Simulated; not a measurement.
# H4O4Bi4Br4, r2SCAN: a self-consistent calculation at fixed positions

Program: an electronic-structure code (development build), plane waves with its own PAW datasets. The cell is a known structure type with other elements put in, then strained and with its atoms displaced. It was generated, and needn't be a real material.

## Input

Lengths are in Å, energies in eV and positions fractional. Keys for the starting density, mixing and convergence are left out.

```yaml
crystal:
  lattice:
    - [7.293458, -0.067177, 0.104917]
    - [-0.037159, 3.922108, -0.029841]
    - [0.142259, -0.07315, 9.85952]
  atoms:
    - { symbol: H, position: [0.29054, 0.256804, 0.389439] }
    - { symbol: H, position: [0.20521, 0.747562, 0.897261] }
    - { symbol: H, position: [0.796827, 0.260817, 0.116822] }
    - { symbol: H, position: [0.695275, 0.755358, 0.612181] }
    - { symbol: O, position: [0.370524, 0.246706, 0.458568] }
    - { symbol: O, position: [0.134231, 0.7597, 0.970288] }
    - { symbol: O, position: [0.867836, 0.238067, 0.044503] }
    - { symbol: O, position: [0.617159, 0.733515, 0.531396] }
    - { symbol: Bi, position: [0.189345, 0.250101, 0.088404] }
    - { symbol: Bi, position: [0.32143, 0.7639, 0.578764] }
    - { symbol: Bi, position: [0.680876, 0.245083, 0.418443] }
    - { symbol: Bi, position: [0.800797, 0.735973, 0.917519] }
    - { symbol: Br, position: [0.060391, 0.758547, 0.329593] }
    - { symbol: Br, position: [0.446574, 0.254692, 0.824231] }
    - { symbol: Br, position: [0.54682, 0.730449, 0.173672] }
    - { symbol: Br, position: [0.949853, 0.237124, 0.677674] }
kpoints:
  mp_grid: { grid: [3, 5, 2], shift: [0.0, 0.0, 0.0] }
magnetization:
  spin_polarized: false
scf:
  occupations: { method: fermi_dirac }
  lower_state_search: "off"
hamiltonian:
  pseudopotentials: { kind: paw }
  xc: r2scan
basis:
  ecutwfc: 500
```

## Result

- Free energy: -63152.4368 eV per cell, -3947.0273 eV per atom (its zero depends on the PAW datasets)
- Energy extrapolated to zero smearing: -63152.3300 eV per cell
- Valence electrons: 116
- k-points at the start of the run: 16
- Spin: not polarised

Electrons near each atom are the smooth valence density's integral over a sphere (radii in Å: H 0.66, O 0.95, Bi 1.40, Br 1.40). The spheres may overlap, only waves up to 11 Å⁻¹ are summed, and the values aren't ionic charges.

| Atom | Electrons |
|---|---|
| H 1 | 1.21 |
| H 2 | 1.33 |
| H 3 | 1.33 |
| H 4 | 0.97 |
| O 5 | 5.95 |
| O 6 | 5.95 |
| O 7 | 5.94 |
| O 8 | 5.89 |
| Bi 9 | 12.63 |
| Bi 10 | 12.72 |
| Bi 11 | 12.72 |
| Bi 12 | 12.60 |
| Br 13 | 6.09 |
| Br 14 | 6.07 |
| Br 15 | 6.08 |
| Br 16 | 6.07 |

Long-wave Fourier components of the smooth valence density, as its integral over the cell times exp(-iG·r), in electrons:

| h k l | d, Å | Re | Im |
|---|---|---|---|
| 0 0 1 | 9.856 | -0.50 | -1.43 |
| 1 0 0 | 7.290 | -2.83 | -0.62 |
| 1 0 1 | 5.943 | 21.1 | 0.24 |
| 1 0 -1 | 5.782 | 23.4 | 1.15 |
| 0 0 2 | 4.928 | 30.8 | -0.31 |
| 1 0 2 | 4.138 | -20.3 | -1.10 |
| 1 0 -2 | 4.029 | 16.7 | 1.30 |
| 0 1 0 | 3.921 | 0.43 | -0.20 |
| 0 1 -1 | 3.662 | 9.77 | -0.01 |
| 2 0 0 | 3.645 | -16.8 | -0.88 |
| 0 1 1 | 3.625 | -12.1 | 0.26 |
| 1 -1 0 | 3.480 | 0.81 | -0.56 |
| 2 0 1 | 3.451 | -18.1 | 0.03 |
| 1 1 0 | 3.427 | 1.15 | -2.61 |

This state isn't known to be the ground state.
